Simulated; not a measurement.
# Cu2CaSi2, a composed functional: a self-consistent calculation at fixed positions

Program: an electronic-structure code (development build), plane waves with its own PAW datasets. The cell is a known structure type with other elements put in, then strained and with its atoms displaced. It was generated, and needn't be a real material.

## Input

Lengths are in Å, energies in eV and positions fractional. Keys for the starting density, mixing and convergence are left out.

```yaml
crystal:
  lattice:
    - [-0.053319, 4.074302, 0.100316]
    - [4.169884, -0.053319, -0.011457]
    - [2.071575, 1.894106, -4.906726]
  atoms:
    - { symbol: Cu, position: [0.786215, 0.271989, 0.495725], spin: 1.0 }
    - { symbol: Cu, position: [0.253968, 0.76553, 0.503216], spin: 1.0 }
    - { symbol: Ca, position: [0.00727, 0.991244, 0.976656] }
    - { symbol: Si, position: [0.403537, 0.406717, 0.260751] }
    - { symbol: Si, position: [0.658817, 0.629921, 0.697314] }
kpoints:
  mp_grid: { grid: [3, 3, 2], shift: [0, 0, 0] }
magnetization:
  spin_polarized: true
scf:
  occupations: { method: gaussian, width: 0.0218 }
hamiltonian:
  pseudopotentials: { kind: paw }
  xc:
    exchange: pbe
    correlation: pbe
    exx: { coeff: 0.227, omega: 0.103 }
basis:
  ecutwfc: 420
```

## Result

The hybrid ran on the mesh above. Its free energy and density were then corrected to a 5×5×4 mesh, by adding the change that a PBE run showed between the two meshes.

- Free energy: -16339.7929 eV per cell, -3267.9586 eV per atom (its zero depends on the PAW datasets)
- Valence electrons: 56
- k-points at the start of the run: 10
- Spin: collinear
- Total spin moment of the cell: about 0.0 μB

Electrons near each atom are the smooth valence density's integral over a sphere (radii in Å: Cu 1.40, Ca 1.40, Si 1.40). The spheres may overlap, only waves up to 11 Å⁻¹ are summed, and the values aren't ionic charges. The spin moments are the program's own, from other spheres that don't overlap.

| Atom | Electrons | Spin moment, μB |
|---|---|---|
| Cu 1 | 18.98 | 0.01 |
| Cu 2 | 18.96 | 0.01 |
| Ca 3 | 8.44 | 0.01 |
| Si 4 | 3.41 | 0.01 |
| Si 5 | 3.62 | 0.01 |

Long-wave Fourier components of the smooth valence density, as its integral over the cell times exp(-iG·r), in electrons:

| h k l | d, Å | Re | Im |
|---|---|---|---|
| 0 0 1 | 4.947 | -27.5 | 0.90 |
| 0 1 1 | 3.848 | 4.70 | 1.34 |
| 0 1 0 | 3.836 | 3.23 | 0.79 |
| 1 0 0 | 3.829 | 7.40 | -0.20 |
| 1 0 1 | 3.702 | 2.11 | 1.09 |
| 1 -1 0 | 2.950 | -21.5 | -0.49 |
| 1 1 1 | 2.876 | -20.6 | 7.34 |
| 1 0 -1 | 2.625 | 2.52 | -0.86 |
| 0 1 2 | 2.592 | 6.47 | 1.78 |
| 0 1 -1 | 2.581 | 6.93 | -0.81 |
| 1 -1 -1 | 2.577 | 31.2 | -1.41 |
| 1 1 0 | 2.520 | 30.5 | -6.40 |
| 1 0 2 | 2.504 | 6.91 | 1.04 |
| 1 -1 1 | 2.493 | 31.0 | 0.09 |

This state isn't known to be the ground state.
